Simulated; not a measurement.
# DySbFe2Al4O8, PBE: a self-consistent calculation at fixed positions

Program: an electronic-structure code (development build), plane waves with its own PAW datasets. The cell is a stack of two films. It was generated, and needn't be a real material.

## Input

Lengths are in Å, energies in eV and positions fractional. Keys for the starting density, mixing and convergence are left out.

```yaml
crystal:
  lattice:
    - [5.004381, -0.00164, 0.002939]
    - [-2.503611, 4.331983, -0.006534]
    - [0.005436, -0.010817, 9.250796]
  atoms:
    - { symbol: Dy, position: [0.35738, 0.942959, 0.073714] }
    - { symbol: Sb, position: [0.689285, 0.61544, 0.208574] }
    - { symbol: Fe, position: [0.617203, 0.531236, 0.902215] }
    - { symbol: Fe, position: [0.281177, 0.868705, 0.740359] }
    - { symbol: Al, position: [0.780734, 0.871193, 0.497599] }
    - { symbol: Al, position: [0.280534, 0.35934, 0.496914] }
    - { symbol: Al, position: [0.955208, 0.207855, 0.818839] }
    - { symbol: Al, position: [0.786444, 0.366075, 0.495897] }
    - { symbol: O, position: [0.466036, 0.241255, 0.339779] }
    - { symbol: O, position: [0.657358, 0.049842, 0.647207] }
    - { symbol: O, position: [0.62233, 0.542951, 0.630493] }
    - { symbol: O, position: [0.092844, 0.050488, 0.651634] }
    - { symbol: O, position: [0.915354, 0.671472, 0.343995] }
    - { symbol: O, position: [0.097351, 0.498912, 0.654078] }
    - { symbol: O, position: [0.463108, 0.67777, 0.338572] }
    - { symbol: O, position: [0.953117, 0.202804, 0.364784] }
kpoints:
  mp_grid: { grid: [4, 4, 2], shift: [0.0, 0.0, 0.0] }
magnetization:
  spin_polarized: false
scf:
  occupations: { method: fermi_dirac }
  lower_state_search: "off"
hamiltonian:
  pseudopotentials: { kind: paw }
  xc: pbe
basis:
  ecutwfc: 420
```

## Result

- Free energy: -32730.7677 eV per cell, -2045.6730 eV per atom (its zero depends on the PAW datasets)
- Energy extrapolated to zero smearing: -32730.1994 eV per cell
- Valence electrons: 127
- k-points at the start of the run: 20
- Spin: not polarised

Electrons near each atom are the smooth valence density's integral over a sphere (radii in Å: Dy 1.40, Sb 1.40, Fe 1.40, Al 1.40, O 0.95). The spheres may overlap, only waves up to 11 Å⁻¹ are summed, and the values aren't ionic charges.

| Atom | Electrons |
|---|---|
| Dy 1 | 17.83 |
| Sb 2 | 14.89 |
| Fe 3 | 15.16 |
| Fe 4 | 16.61 |
| Al 5 | 3.82 |
| Al 6 | 3.67 |
| Al 7 | 2.29 |
| Al 8 | 3.76 |
| O 9 | 5.79 |
| O 10 | 5.82 |
| O 11 | 5.77 |
| O 12 | 5.83 |
| O 13 | 6.12 |
| O 14 | 5.82 |
| O 15 | 5.91 |
| O 16 | 5.80 |

Long-wave Fourier components of the smooth valence density, as its integral over the cell times exp(-iG·r), in electrons:

| h k l | d, Å | Re | Im |
|---|---|---|---|
| 0 0 1 | 9.251 | -1.92 | 3.75 |
| 0 0 2 | 4.625 | -18.7 | -6.13 |
| 1 -1 0 | 4.335 | 1.36 | -22.5 |
| 1 0 0 | 4.332 | -23.6 | -0.24 |
| 0 1 0 | 4.331 | -1.66 | 20.1 |
| 1 -1 1 | 3.928 | -3.27 | -24.0 |
| 0 1 -1 | 3.926 | 1.82 | 4.73 |
| 1 0 -1 | 3.923 | -29.5 | -7.70 |
| 1 0 1 | 3.923 | -6.18 | 0.10 |
| 1 -1 -1 | 3.922 | -1.54 | -5.69 |
| 0 1 1 | 3.919 | 2.40 | 16.0 |
| 1 -1 2 | 3.166 | -1.42 | 19.3 |
| 0 1 -2 | 3.165 | -3.86 | 9.34 |
| 1 0 -2 | 3.162 | 9.60 | 2.11 |

This state isn't known to be the ground state.
